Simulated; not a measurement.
# Y2O4Cu2, PBE +U: a self-consistent calculation at fixed positions

Program: an electronic-structure code (development build), plane waves with its own PAW datasets. The cell is strained, with displaced atoms. It was generated, and needn't be a real material.

## Input

Lengths are in Å, energies in eV and positions fractional. Keys for the starting density, mixing and convergence are left out.

```yaml
crystal:
  lattice:
    - [1.653063, 3.080743, -0.054064]
    - [-1.758229, 3.141461, -0.019251]
    - [-0.112179, -0.136397, 11.084605]
  atoms:
    - { symbol: "Y", position: [0.984554, 0.001714, 0.998978] }
    - { symbol: "Y", position: [0.984763, 0.025341, 0.508547] }
    - { symbol: O, position: [0.316419, 0.325945, 0.092616] }
    - { symbol: O, position: [0.63756, 0.690432, 0.592925] }
    - { symbol: O, position: [0.280935, 0.356939, 0.412509] }
    - { symbol: O, position: [0.71241, 0.681956, 0.903214] }
    - { symbol: Cu, position: [0.287605, 0.333003, 0.243728] }
    - { symbol: Cu, position: [0.692517, 0.626064, 0.743315] }
kpoints:
  mp_grid: { grid: [6, 6, 2], shift: [0.5, 0.5, 0.0] }
magnetization:
  spin_polarized: true
scf:
  occupations: { method: gaussian, width: 0.1079 }
hamiltonian:
  pseudopotentials: { kind: paw }
  xc: pbe
  hubbard:
    projectors: all-electron-ortho-atomic
    sites: [{ species: Cu, l: d, u_eff: 4.72 }]
    double_counting: amf
basis:
  ecutwfc: 420
```

## Result

- Free energy: -23225.8646 eV per cell, -2903.2331 eV per atom (its zero depends on the PAW datasets)
- Energy extrapolated to zero smearing: -23225.8646 eV per cell
- Valence electrons: 84
- k-points at the start of the run: 36
- Spin: collinear, with every site's spin moment under 0.01 μB

Electrons near each atom are the smooth valence density's integral over a sphere (radii in Å: Y 1.40, O 0.95, Cu 1.40). The spheres may overlap, only waves up to 11 Å⁻¹ are summed, and the values aren't ionic charges.

| Atom | Electrons |
|---|---|
| Y 1 | 9.07 |
| Y 2 | 9.15 |
| O 3 | 5.85 |
| O 4 | 5.90 |
| O 5 | 5.73 |
| O 6 | 5.78 |
| Cu 7 | 19.33 |
| Cu 8 | 19.58 |

Long-wave Fourier components of the smooth valence density, as the integral over the cell of the density times exp(-iG·r), in electrons:

| h k l | d, Å | Re | Im |
|---|---|---|---|
| 0 0 1 | 11.080 | -0.23 | 0.89 |
| 0 0 2 | 5.540 | -8.90 | -3.63 |
| 0 0 3 | 3.693 | -0.66 | 1.02 |
| 1 1 0 | 3.109 | -17.7 | -2.94 |
| 0 1 0 | 3.035 | -15.4 | -2.39 |
| 1 1 -1 | 3.013 | -32.0 | -1.87 |
| 1 1 1 | 2.974 | 29.3 | 7.44 |
| 1 0 0 | 2.946 | -4.80 | -0.26 |
| 0 1 1 | 2.932 | -30.5 | -2.63 |
| 0 1 -1 | 2.922 | 31.9 | 1.35 |
| 1 0 -1 | 2.869 | 36.7 | 2.06 |
| 1 0 1 | 2.826 | -34.6 | -2.18 |
| 0 0 4 | 2.770 | 25.7 | 3.72 |
| 1 1 -2 | 2.740 | 22.2 | 4.07 |

This state isn't known to be the ground state.
